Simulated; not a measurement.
# CO, PBE: a self-consistent calculation at fixed positions

Program: an electronic-structure code (development build), plane waves with its own PAW datasets. The system is an isolated atom, molecule or cluster in a periodic box.

## Input

Lengths are in Å, energies in eV and positions fractional. Keys for the starting density, mixing and convergence are left out.

```yaml
crystal:
  lattice:
    - [7.030449, 0.0, 0.0]
    - [0.0, 6.76549, 0.0]
    - [0.0, 0.0, 8.718366]
  atoms:
    - { symbol: C, position: [0.32611, 0.32137, 0.719927] }
    - { symbol: O, position: [0.243367, 0.230721, 0.601701] }
kpoints:
  mp_grid: { grid: [1, 1, 1], shift: [0.0, 0.0, 0.0] }
magnetization:
  spin_polarized: false
scf:
  occupations: { method: fermi_dirac }
  lower_state_search: "off"
hamiltonian:
  pseudopotentials: { kind: paw }
  xc: pbe
basis:
  ecutwfc: 420
```

## Result

- Free energy: -815.1745 eV per cell, -407.5872 eV per atom (its zero depends on the PAW datasets)
- Energy extrapolated to zero smearing: -815.1745 eV per cell
- Valence electrons: 10
- k-points at the start of the run: 1
- Spin: not polarised

Electrons near each atom are the smooth valence density's integral over a sphere (radii in Å: C 1.06, O 0.95). The spheres may overlap, only waves up to 11 Å⁻¹ are summed, and the values aren't ionic charges.

| Atom | Electrons |
|---|---|
| C 1 | 3.76 |
| O 2 | 5.63 |

Long-wave Fourier components of the smooth valence density, as its integral over the cell times exp(-iG·r), in electrons:

| h k l | d, Å | Re | Im |
|---|---|---|---|
| 0 0 1 | 8.718 | -5.33 | 7.00 |
| 1 0 0 | 7.030 | -1.37 | -8.76 |
| 0 1 0 | 6.766 | -0.82 | -8.70 |
| 1 0 1 | 5.473 | 6.07 | 3.56 |
| 1 0 -1 | 5.473 | -5.98 | 6.23 |
| 0 1 1 | 5.345 | 5.68 | 3.86 |
| 0 1 -1 | 5.345 | -6.32 | 5.83 |
| 1 1 0 | 4.875 | -7.01 | 1.58 |
| 1 -1 0 | 4.875 | 8.37 | -0.51 |
| 0 0 2 | 4.359 | -1.16 | -5.88 |
| 1 1 1 | 4.255 | 2.63 | -4.29 |
| 1 1 -1 | 4.255 | 6.12 | 4.90 |
| 1 -1 1 | 4.255 | -4.25 | 6.17 |
| 1 -1 -1 | 4.255 | -4.90 | -5.49 |

This state isn't known to be the ground state.
